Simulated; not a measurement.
# Hf2Co2, HSE06: a self-consistent calculation at fixed positions

Program: an electronic-structure code (development build), plane waves with its own PAW datasets. The cell is strained, with displaced atoms. It was generated, and needn't be a real material.

## Input

Lengths are in Å, energies in eV and positions fractional. Keys for the starting density, mixing and convergence are left out.

```yaml
crystal:
  lattice:
    - [6.430678, -0.008171, 0.001936]
    - [-0.004086, 3.175343, 0.003266]
    - [0.000968, 0.003266, 3.198802]
  atoms:
    - { symbol: Hf, position: [0.25802, 0.489705, 0.496875] }
    - { symbol: Hf, position: [0.760673, 0.498504, 0.491923] }
    - { symbol: Co, position: [0.994803, 0.00469, 0.990655] }
    - { symbol: Co, position: [0.496306, 0.967443, 0.025173] }
kpoints:
  mp_grid: { grid: [2, 4, 4], shift: [0, 0, 0] }
magnetization:
  spin_polarized: false
scf:
  occupations: { method: methfessel_paxton, width: 0.0775 }
hamiltonian:
  pseudopotentials: { kind: paw }
  xc: hse06
basis:
  ecutwfc: 420
```

## Result

The hybrid ran on the mesh above. Its free energy and density were then corrected to a 3×6×6 mesh, by adding the change that a PBE run showed between the two meshes.

- Free energy: -41691.2374 eV per cell, -10422.8094 eV per atom (its zero depends on the PAW datasets)
- Valence electrons: 86
- k-points at the start of the run: 20
- Spin: not polarised

Electrons near each atom are the smooth valence density's integral over a sphere (radii in Å: Hf 1.40, Co 1.39). The spheres may overlap, only waves up to 11 Å⁻¹ are summed, and the values aren't ionic charges.

| Atom | Electrons |
|---|---|
| Hf 1 | 23.95 |
| Hf 2 | 23.96 |
| Co 3 | 16.86 |
| Co 4 | 16.84 |

Long-wave Fourier components of the smooth valence density, as its integral over the cell times exp(-iG·r), in electrons:

| h k l | d, Å | Re | Im |
|---|---|---|---|
| 1 0 0 | 6.431 | 0.40 | 0.13 |
| 2 0 0 | 3.215 | -9.78 | 5.75 |
| 0 0 1 | 3.199 | -10.1 | -2.58 |
| 0 1 0 | 3.175 | -9.98 | 0.96 |
| 1 0 1 | 2.865 | 0.32 | 2.80 |
| 1 0 -1 | 2.863 | -0.58 | -2.50 |
| 1 -1 0 | 2.850 | 0.82 | 2.96 |
| 1 1 0 | 2.844 | -0.88 | -2.75 |
| 2 0 1 | 2.268 | 48.5 | -2.14 |
| 2 0 -1 | 2.267 | 48.3 | -1.98 |
| 2 -1 0 | 2.262 | 48.2 | -4.91 |
| 2 1 0 | 2.256 | 48.2 | 0.81 |
| 0 1 1 | 2.256 | 48.5 | 2.78 |
| 0 1 -1 | 2.251 | 47.8 | 2.87 |

This state isn't known to be the ground state.
